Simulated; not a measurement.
# TbSiPd3, PBE: a self-consistent calculation at fixed positions

Program: an electronic-structure code (development build), plane waves with its own PAW datasets. The cell is a known structure type with other elements put in, then strained and with its atoms displaced. It was generated, and needn't be a real material.

## Input

Lengths are in Å, energies in eV and positions fractional. Keys for the starting density, mixing and convergence are left out.

```yaml
crystal:
  lattice:
    - [4.2476, -0.012996, 0.000406]
    - [-0.012996, 4.264867, 0.01711]
    - [0.000406, 0.01711, 4.344022]
  atoms:
    - { symbol: Tb, position: [0.017769, 0.004382, 0.986448] }
    - { symbol: Si, position: [0.506308, 0.508774, 0.498359] }
    - { symbol: Pd, position: [0.998135, 0.496589, 0.490712] }
    - { symbol: Pd, position: [0.47378, 0.002266, 0.494166] }
    - { symbol: Pd, position: [0.499123, 0.493057, 0.994132] }
kpoints:
  mp_grid: { grid: [4, 4, 4], shift: [0.0, 0.5, 0.5] }
magnetization:
  spin_polarized: false
scf:
  occupations: { method: fermi_dirac }
  lower_state_search: "off"
hamiltonian:
  pseudopotentials: { kind: paw }
  xc: pbe
basis:
  ecutwfc: 420
```

## Result

- Free energy: -31494.0334 eV per cell, -6298.8067 eV per atom (its zero depends on the PAW datasets)
- Energy extrapolated to zero smearing: -31493.5713 eV per cell
- Valence electrons: 77
- k-points at the start of the run: 32
- Spin: not polarised

Electrons near each atom are the smooth valence density's integral over a sphere (radii in Å: Tb 1.40, Si 1.40, Pd 1.40). The spheres may overlap, only waves up to 11 Å⁻¹ are summed, and the values aren't ionic charges.

| Atom | Electrons |
|---|---|
| Tb 1 | 16.93 |
| Si 2 | 5.67 |
| Pd 3 | 17.82 |
| Pd 4 | 17.81 |
| Pd 5 | 17.75 |

Long-wave Fourier components of the smooth valence density, as its integral over the cell times exp(-iG·r), in electrons:

| h k l | d, Å | Re | Im |
|---|---|---|---|
| 0 0 1 | 4.344 | -2.16 | 0.38 |
| 0 1 0 | 4.265 | -2.08 | -1.41 |
| 1 0 0 | 4.247 | -1.98 | -3.79 |
| 0 1 1 | 3.055 | 1.12 | 0.34 |
| 1 0 1 | 3.037 | 0.92 | 0.67 |
| 1 0 -1 | 3.037 | 0.81 | 0.05 |
| 0 1 -1 | 3.031 | 1.04 | -1.32 |
| 1 -1 0 | 3.019 | 1.24 | -3.40 |
| 1 1 0 | 3.000 | 1.09 | -3.32 |
| 1 -1 -1 | 2.485 | 38.4 | -1.68 |
| 1 1 1 | 2.475 | 38.2 | 3.06 |
| 1 -1 1 | 2.473 | 38.2 | 2.54 |
| 1 1 -1 | 2.462 | 38.0 | -1.14 |
| 0 0 2 | 2.172 | 33.4 | 3.64 |

This state isn't known to be the ground state.
